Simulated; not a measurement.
# GeS4SrLi2, PBE: a self-consistent calculation at fixed positions

Program: an electronic-structure code (development build), plane waves with its own PAW datasets. The cell matches entry 1550651 of the Crystallography Open Database, at 1.046 times its volume per atom.

## Input

Lengths are in Å, energies in eV and positions fractional. Keys for the starting density, mixing and convergence are left out.

```yaml
crystal:
  lattice:
    - [-3.320554, 3.320554, 3.934212]
    - [3.320554, -3.320554, 3.934212]
    - [3.320554, 3.320554, -3.934212]
  atoms:
    - { symbol: Ge, position: [0.5, 0.5, 0.0] }
    - { symbol: S, position: [0.14205, 0.53335, 0.0] }
    - { symbol: S, position: [0.46665, 0.46665, 0.6087] }
    - { symbol: S, position: [0.53335, 0.14205, 0.0] }
    - { symbol: S, position: [0.85795, 0.85795, 0.3913] }
    - { symbol: Sr, position: [0.0, 0.0, 0.0] }
    - { symbol: Li, position: [0.75, 0.25, 0.5] }
    - { symbol: Li, position: [0.25, 0.75, 0.5] }
kpoints:
  mp_grid: { grid: [4, 4, 4], shift: [0.5, 0.5, 0.5] }
magnetization:
  spin_polarized: false
scf:
  occupations: { method: gaussian, width: 0.0469 }
  lower_state_search: "off"
hamiltonian:
  pseudopotentials: { kind: paw }
  xc: pbe
basis:
  ecutwfc: 420
```

## Result

- Free energy: -11866.8919 eV per cell, -1483.3615 eV per atom (its zero depends on the PAW datasets)
- Energy extrapolated to zero smearing: -11866.8919 eV per cell
- Valence electrons: 54
- k-points at the start of the run: 11
- Spin: not polarised

Electrons near each atom are the smooth valence density's integral over a sphere (radii in Å: Ge 1.40, S 1.32, Sr 1.40, Li 1.40). The spheres may overlap, only waves up to 11 Å⁻¹ are summed, and the values aren't ionic charges.

| Atom | Electrons |
|---|---|
| Ge 1 | 13.32 |
| S 2 | 5.38 |
| S 3 | 5.38 |
| S 4 | 5.38 |
| S 5 | 5.38 |
| Sr 6 | 7.96 |
| Li 7 | 2.76 |
| Li 8 | 2.76 |

Long-wave Fourier components of the smooth valence density, as its integral over the cell times exp(-iG·r), in electrons:

| h k l | d, Å | Re | Im |
|---|---|---|---|
| 0 1 0 | 5.075 | -7.94 | 0.00 |
| 0 1 -1 | 5.075 | -7.94 | 0.00 |
| 1 0 0 | 5.075 | -7.94 | 0.00 |
| 1 0 -1 | 5.075 | -7.94 | 0.00 |
| 0 0 1 | 4.696 | 15.8 | 0.00 |
| 1 -1 0 | 4.696 | 15.8 | 0.00 |
| 1 1 -1 | 3.934 | 5.71 | 0.00 |
| 1 -1 1 | 3.321 | 9.37 | 0.00 |
| 1 -1 -1 | 3.321 | 9.37 | 0.00 |
| 0 2 -1 | 3.016 | 17.4 | -8.59 |
| 1 1 0 | 3.016 | 17.4 | 8.59 |
| 1 1 -2 | 3.016 | 17.4 | 8.59 |
| 2 0 -1 | 3.016 | 17.4 | -8.59 |
| 0 1 1 | 2.779 | -3.67 | -4.79 |

This state isn't known to be the ground state.
